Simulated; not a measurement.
# Hg4Sc, r2SCAN: a self-consistent calculation at fixed positions

Program: an electronic-structure code (development build), plane waves with its own PAW datasets. The cell is a known structure type with other elements put in, then strained and with its atoms displaced. It was generated, and needn't be a real material.

## Input

Lengths are in Å, energies in eV and positions fractional. Keys for the starting density, mixing and convergence are left out.

```yaml
crystal:
  lattice:
    - [-0.004981, 0.088043, 4.393743]
    - [3.574873, -3.56538, 2.121718]
    - [3.489558, 3.475084, -2.129767]
  atoms:
    - { symbol: Hg, position: [0.455643, 0.753276, 0.64418] }
    - { symbol: Hg, position: [0.278442, 0.363795, 0.814641] }
    - { symbol: Hg, position: [0.504616, 0.210455, 0.39645] }
    - { symbol: Hg, position: [0.840269, 0.602823, 0.228387] }
    - { symbol: Sc, position: [0.982602, 0.001814, 0.001389] }
kpoints:
  mp_grid: { grid: [5, 4, 4], shift: [0.0, 0.0, 0.5] }
magnetization:
  spin_polarized: false
scf:
  occupations: { method: fermi_dirac, width: 0.1217 }
  lower_state_search: "off"
hamiltonian:
  pseudopotentials: { kind: paw }
  xc: r2scan
basis:
  ecutwfc: 500
```

## Result

- Free energy: -57452.0428 eV per cell, -11490.4086 eV per atom (its zero depends on the PAW datasets)
- Energy extrapolated to zero smearing: -57451.9638 eV per cell
- Valence electrons: 91
- k-points at the start of the run: 40
- Spin: not polarised

Electrons near each atom are the smooth valence density's integral over a sphere (radii in Å: Hg 1.40, Sc 1.40). The spheres may overlap, only waves up to 11 Å⁻¹ are summed, and the values aren't ionic charges.

| Atom | Electrons |
|---|---|
| Hg 1 | 18.66 |
| Hg 2 | 18.71 |
| Hg 3 | 18.72 |
| Hg 4 | 18.66 |
| Sc 5 | 9.35 |

Long-wave Fourier components of the smooth valence density, as its integral over the cell times exp(-iG·r), in electrons:

| h k l | d, Å | Re | Im |
|---|---|---|---|
| 0 1 0 | 5.080 | -11.2 | -2.15 |
| 0 0 1 | 4.953 | -6.07 | 1.74 |
| 1 0 0 | 3.806 | -16.3 | -4.85 |
| 1 0 -1 | 3.732 | -1.27 | 11.4 |
| 1 1 0 | 3.727 | -15.0 | 7.11 |
| 1 1 -1 | 3.673 | -2.21 | -7.96 |
| 0 1 -1 | 3.561 | 0.11 | -1.74 |
| 0 1 1 | 3.531 | -2.27 | -0.23 |
| 1 -1 0 | 2.639 | 9.60 | -4.81 |
| 1 -1 -1 | 2.608 | 44.3 | -3.71 |
| 1 0 1 | 2.601 | 42.2 | -10.1 |
| 1 1 1 | 2.570 | 4.60 | 8.81 |
| 1 2 0 | 2.561 | 46.4 | 4.37 |
| 1 2 -1 | 2.549 | -1.36 | -7.56 |

This state isn't known to be the ground state.
